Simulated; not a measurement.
# Ag2K4Ge8, r2SCAN: a self-consistent calculation at fixed positions

Program: an electronic-structure code (development build), plane waves with its own PAW datasets. The cell is a known structure type with other elements put in, at an estimated volume. It was generated, and needn't be a real material.

## Input

Lengths are in Å, energies in eV and positions fractional. Keys for the starting density, mixing and convergence are left out.

```yaml
crystal:
  lattice:
    - [6.549517, 0.0, 0.0]
    - [3.274759, -6.691483, 0.0]
    - [0.0, 0.0, -6.818617]
  atoms:
    - { symbol: Ag, position: [0.5, 0.0, 0.5] }
    - { symbol: Ag, position: [0.0, 0.0, 0.0] }
    - { symbol: K, position: [0.14307, 0.71386, 0.481] }
    - { symbol: K, position: [0.35693, 0.28614, 0.981] }
    - { symbol: K, position: [0.85693, 0.28614, 0.519] }
    - { symbol: K, position: [0.64307, 0.71386, 0.019] }
    - { symbol: Ge, position: [0.6611, 0.6778, 0.4301] }
    - { symbol: Ge, position: [0.8389, 0.3222, 0.9301] }
    - { symbol: Ge, position: [0.3389, 0.3222, 0.5699] }
    - { symbol: Ge, position: [0.1611, 0.6778, 0.0699] }
    - { symbol: Ge, position: [0.2782, 0.9436, 0.75] }
    - { symbol: Ge, position: [0.2218, 0.0564, 0.25] }
    - { symbol: Ge, position: [0.7218, 0.0564, 0.25] }
    - { symbol: Ge, position: [0.7782, 0.9436, 0.75] }
kpoints:
  mp_grid: { grid: [3, 3, 3], shift: [0.0, 0.5, 0.5] }
magnetization:
  spin_polarized: false
scf:
  occupations: { method: fermi_dirac }
  lower_state_search: "off"
hamiltonian:
  pseudopotentials: { kind: paw }
  xc: r2scan
basis:
  ecutwfc: 500
```

## Result

- Free energy: -55784.8621 eV per cell, -3984.6330 eV per atom (its zero depends on the PAW datasets)
- Energy extrapolated to zero smearing: -55784.7287 eV per cell
- Valence electrons: 186
- k-points at the start of the run: 8
- Spin: not polarised

Electrons near each atom are the smooth valence density's integral over a sphere (radii in Å: Ag 1.40, K 1.40, Ge 1.40). The spheres may overlap, only waves up to 11 Å⁻¹ are summed, and the values aren't ionic charges.

| Atom | Electrons |
|---|---|
| Ag 1 | 19.00 |
| Ag 2 | 19.00 |
| K 3 | 8.05 |
| K 4 | 8.05 |
| K 5 | 8.05 |
| K 6 | 8.05 |
| Ge 7 | 12.99 |
| Ge 8 | 12.99 |
| Ge 9 | 12.99 |
| Ge 10 | 12.99 |
| Ge 11 | 13.00 |
| Ge 12 | 13.00 |
| Ge 13 | 13.00 |
| Ge 14 | 13.00 |

Long-wave Fourier components of the smooth valence density, as its integral over the cell times exp(-iG·r), in electrons:

| h k l | d, Å | Re | Im |
|---|---|---|---|
| 0 1 0 | 6.691 | 53.0 | 0.00 |
| 0 1 1 | 4.776 | 4.87 | 0.00 |
| 0 1 -1 | 4.776 | -4.87 | 0.00 |
| 1 0 1 | 4.454 | 36.7 | 0.00 |
| 1 0 -1 | 4.454 | 36.7 | 0.00 |
| 1 1 1 | 4.454 | 36.7 | 0.00 |
| 1 1 -1 | 4.454 | 36.7 | 0.00 |
| 0 0 2 | 3.409 | 34.0 | 0.00 |
| 0 2 0 | 3.346 | 13.2 | 0.00 |
| 2 1 0 | 3.275 | 48.2 | 0.00 |
| 1 2 1 | 3.243 | 9.53 | 0.00 |
| 1 2 -1 | 3.243 | 9.53 | 0.00 |
| 1 -1 1 | 3.243 | 9.53 | 0.00 |
| 1 -1 -1 | 3.243 | 9.53 | 0.00 |

This state isn't known to be the ground state.
